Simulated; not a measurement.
# Cl2Ni, a composed functional: a self-consistent calculation at fixed positions

Program: an electronic-structure code (development build), plane waves with its own PAW datasets. The cell is a crystal's, with a point defect. It was generated, and needn't be a real material.

## Input

Lengths are in Å, energies in eV and positions fractional. Keys for the starting density, mixing and convergence are left out.

```yaml
crystal:
  lattice:
    - [3.380325, 0.009845, -0.005723]
    - [-1.681637, 2.892671, 0.003186]
    - [-0.015214, -1.931102, 5.670926]
  atoms:
    - { symbol: Cl, position: [0.002256, 0.001574, 0.005902], spin: 0.0 }
    - { symbol: Cl, position: [0.238579, 0.509468, 0.767155], spin: 0.0 }
    - { symbol: Ni, position: [0.740032, 0.486477, 0.237306], spin: 2.0 }
kpoints:
  mp_grid: { grid: [4, 4, 2], shift: [0, 0, 0] }
magnetization:
  spin_polarized: true
scf:
  occupations: { method: methfessel_paxton, width: 0.0107 }
hamiltonian:
  pseudopotentials: { kind: paw }
  xc: { preset: r2scan0, exx: 0.188 }
basis:
  ecutwfc: 500
```

## Result

The hybrid ran on the mesh above. Its free energy and density were then corrected to a 6×7×3 mesh, by adding the change that an r2SCAN run showed between the two meshes.

- Free energy: -8007.6828 eV per cell, -2669.2276 eV per atom (its zero depends on the PAW datasets)
- Valence electrons: 32
- k-points at the start of the run: 20
- Spin: collinear
- Total spin moment of the cell: about 2.1 μB

Electrons near each atom are the smooth valence density's integral over a sphere (radii in Å: Cl 1.28, Ni 1.38). The spheres may overlap, only waves up to 11 Å⁻¹ are summed, and the values aren't ionic charges. The spin moments are the program's own, from other spheres that don't overlap.

| Atom | Electrons | Spin moment, μB |
|---|---|---|
| Cl 1 | 6.47 | 0.20 |
| Cl 2 | 6.38 | 0.14 |
| Ni 3 | 17.09 | 1.53 |

Long-wave Fourier components of the smooth valence density, as its integral over the cell times exp(-iG·r), in electrons:

| h k l | d, Å | Re | Im |
|---|---|---|---|
| 0 0 1 | 5.671 | 7.66 | -10.6 |
| 1 0 0 | 2.884 | 2.68 | 9.80 |
| 1 -1 0 | 2.872 | 2.51 | -9.88 |
| 0 1 -1 | 2.856 | 3.12 | -9.75 |
| 0 0 2 | 2.836 | -13.0 | -2.10 |
| 1 0 -1 | 2.770 | -13.0 | -0.10 |
| 1 -1 1 | 2.753 | -13.0 | -1.09 |
| 0 1 0 | 2.743 | -12.9 | -1.10 |
| 1 0 1 | 2.408 | 16.6 | 1.44 |
| 1 -1 -1 | 2.406 | 16.6 | -0.53 |
| 0 1 -2 | 2.394 | 16.5 | -0.32 |
| 1 0 -2 | 2.222 | 0.16 | -9.32 |
| 1 -1 2 | 2.209 | 0.07 | 9.16 |
| 0 1 1 | 2.206 | -0.40 | 9.18 |

This state isn't known to be the ground state.
